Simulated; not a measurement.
# Mn2Cr2F9O, BLYP: a self-consistent calculation at fixed positions

Program: an electronic-structure code (development build), plane waves with its own PAW datasets. The cell is a crystal's, with a point defect. It was generated, and needn't be a real material.

## Input

Lengths are in Å, energies in eV and positions fractional. Keys for the starting density, mixing and convergence are left out.

```yaml
crystal:
  lattice:
    - [4.239002, 2.999383, -0.002098]
    - [4.37892, -3.190344, 0.010693]
    - [3.178075, -0.057019, -6.605865]
  atoms:
    - { symbol: Mn, position: [0.522455, 0.472615, 0.757614] }
    - { symbol: Mn, position: [0.467024, 0.534086, 0.243874] }
    - { symbol: Cr, position: [0.008067, 0.996429, 0.995655] }
    - { symbol: Cr, position: [0.000833, 0.000137, 0.494057] }
    - { symbol: F, position: [0.920176, 0.084513, 0.743363] }
    - { symbol: F, position: [0.073354, 0.924572, 0.251369] }
    - { symbol: F, position: [0.720543, 0.310935, 0.029855] }
    - { symbol: O, position: [0.692892, 0.285563, 0.465424] }
    - { symbol: F, position: [0.278668, 0.693528, 0.961703] }
    - { symbol: F, position: [0.304182, 0.724511, 0.53373] }
    - { symbol: F, position: [0.734955, 0.79533, 0.117735] }
    - { symbol: F, position: [0.205946, 0.291438, 0.369081] }
    - { symbol: F, position: [0.272247, 0.198093, 0.873895] }
    - { symbol: F, position: [0.792766, 0.730758, 0.622578] }
kpoints:
  mp_grid: { grid: [4, 4, 3], shift: [0.0, 0.5, 0.5] }
magnetization:
  spin_polarized: false
scf:
  occupations: { method: fermi_dirac }
  lower_state_search: "off"
hamiltonian:
  pseudopotentials: { kind: paw }
  xc: blyp
basis:
  ecutwfc: 420
```

## Result

- Free energy: -22447.4899 eV per cell, -1603.3921 eV per atom (its zero depends on the PAW datasets)
- Energy extrapolated to zero smearing: -22447.1031 eV per cell
- Valence electrons: 127
- k-points at the start of the run: 24
- Spin: not polarised

Electrons near each atom are the smooth valence density's integral over a sphere (radii in Å: Mn 1.40, Cr 1.40, F 0.96, O 0.95). The spheres may overlap, only waves up to 11 Å⁻¹ are summed, and the values aren't ionic charges.

| Atom | Electrons |
|---|---|
| Mn 1 | 14.11 |
| Mn 2 | 14.17 |
| Cr 3 | 14.84 |
| Cr 4 | 14.74 |
| F 5 | 6.76 |
| F 6 | 6.78 |
| F 7 | 6.71 |
| O 8 | 5.54 |
| F 9 | 6.75 |
| F 10 | 6.74 |
| F 11 | 6.72 |
| F 12 | 6.71 |
| F 13 | 6.73 |
| F 14 | 6.72 |

Long-wave Fourier components of the smooth valence density, as its integral over the cell times exp(-iG·r), in electrons:

| h k l | d, Å | Re | Im |
|---|---|---|---|
| 0 0 1 | 6.609 | 1.98 | 0.39 |
| 0 1 0 | 4.940 | 4.08 | 1.69 |
| 1 0 0 | 4.742 | 5.08 | -2.01 |
| 0 1 1 | 4.602 | 6.10 | -0.16 |
| 1 0 1 | 4.458 | -8.10 | -0.42 |
| 1 1 1 | 4.244 | 2.08 | -0.10 |
| 1 1 0 | 3.882 | 55.1 | 0.12 |
| 0 1 -1 | 3.524 | -4.04 | -1.18 |
| 1 0 -1 | 3.442 | 1.76 | 1.14 |
| 1 1 2 | 3.324 | 7.34 | 0.37 |
| 0 0 2 | 3.304 | 6.50 | 1.30 |
| 0 1 2 | 3.174 | 46.3 | 1.93 |
| 1 0 2 | 3.132 | 46.9 | 0.95 |
| 1 -1 0 | 3.092 | 46.3 | 0.93 |

This state isn't known to be the ground state.
